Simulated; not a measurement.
# Si4Cu4Tm4, PBE: a self-consistent calculation at fixed positions

Program: an electronic-structure code (development build), plane waves with its own PAW datasets. The cell is a known structure type with other elements put in, at an estimated volume. It was generated, and needn't be a real material.

## Input

Lengths are in Å, energies in eV and positions fractional. Keys for the starting density, mixing and convergence are left out.

```yaml
crystal:
  lattice:
    - [2.0344019, 3.52368848, 0.0]
    - [6.1032057, -3.52368848, 0.0]
    - [0.0, 0.0, 7.62105602]
  atoms:
    - { symbol: Si, position: [0.0, 0.3333, 0.75] }
    - { symbol: Si, position: [0.5, 0.8333, 0.75] }
    - { symbol: Si, position: [0.49995, 0.16665, 0.25] }
    - { symbol: Si, position: [0.99995, 0.66665, 0.25] }
    - { symbol: Cu, position: [0.0, 0.3333, 0.25], spin: 1.0 }
    - { symbol: Cu, position: [0.5, 0.8333, 0.25], spin: -1.0 }
    - { symbol: Cu, position: [0.49995, 0.16665, 0.75], spin: 1.0 }
    - { symbol: Cu, position: [0.99995, 0.66665, 0.75], spin: -1.0 }
    - { symbol: Tm, position: [0.0, 0.0, 0.0], spin: 2.0 }
    - { symbol: Tm, position: [0.5, 0.5, 0.0], spin: -2.0 }
    - { symbol: Tm, position: [0.0, 0.0, 0.5], spin: 2.0 }
    - { symbol: Tm, position: [0.5, 0.5, 0.5], spin: -2.0 }
kpoints:
  mp_grid: { grid: [5, 3, 3], shift: [0.5, 0.0, 0.5] }
magnetization:
  spin_polarized: true
scf:
  occupations: { method: methfessel_paxton, width: 0.1142 }
hamiltonian:
  pseudopotentials: { kind: paw }
  xc: pbe
basis:
  ecutwfc: 420
```

## Result

- Free energy: -80696.5918 eV per cell, -6724.7160 eV per atom (its zero depends on the PAW datasets)
- Energy extrapolated to zero smearing: -80696.5685 eV per cell
- Valence electrons: 184
- k-points at the start of the run: 16
- Spin: collinear
- Total spin moment of the cell: about 0.0 μB

Electrons near each atom are the smooth valence density's integral over a sphere (radii in Å: Si 1.40, Cu 1.40, Tm 1.40). The spheres may overlap, only waves up to 11 Å⁻¹ are summed, and the values aren't ionic charges. The spin moments are the program's own, from other spheres that don't overlap.

| Atom | Electrons | Spin moment, μB |
|---|---|---|
| Si 1 | 3.52 | 0.00 |
| Si 2 | 3.52 | 0.00 |
| Si 3 | 3.52 | 0.00 |
| Si 4 | 3.52 | 0.00 |
| Cu 5 | 18.81 | 0.00 |
| Cu 6 | 18.81 | 0.00 |
| Cu 7 | 18.81 | 0.00 |
| Cu 8 | 18.81 | 0.00 |
| Tm 9 | 20.83 | 1.46 |
| Tm 10 | 20.83 | -1.46 |
| Tm 11 | 20.83 | 1.46 |
| Tm 12 | 20.83 | -1.46 |

Long-wave Fourier components of the smooth valence density, as its integral over the cell times exp(-iG·r), in electrons:

| h k l | d, Å | Re | Im |
|---|---|---|---|
| 0 0 2 | 3.811 | -0.46 | 0.00 |
| 1 -1 0 | 3.524 | 34.1 | 0.00 |
| 0 2 0 | 3.524 | 34.0 | -0.01 |
| 1 1 0 | 3.524 | 34.0 | -0.01 |
| 1 -1 1 | 3.198 | 47.3 | 0.00 |
| 1 -1 -1 | 3.198 | -47.3 | 0.00 |
| 1 1 1 | 3.198 | -47.3 | -0.01 |
| 1 1 -1 | 3.198 | 47.3 | 0.01 |
| 0 2 1 | 3.198 | 47.3 | 0.01 |
| 0 2 -1 | 3.198 | -47.3 | -0.01 |
| 1 -1 2 | 2.587 | 85.4 | 0.00 |
| 1 -1 -2 | 2.587 | 85.4 | 0.00 |
| 0 2 2 | 2.587 | 85.4 | 0.01 |
| 0 2 -2 | 2.587 | 85.4 | 0.01 |

This state isn't known to be the ground state. An open f shell has many self-consistent states, and a run often ends in a higher one.
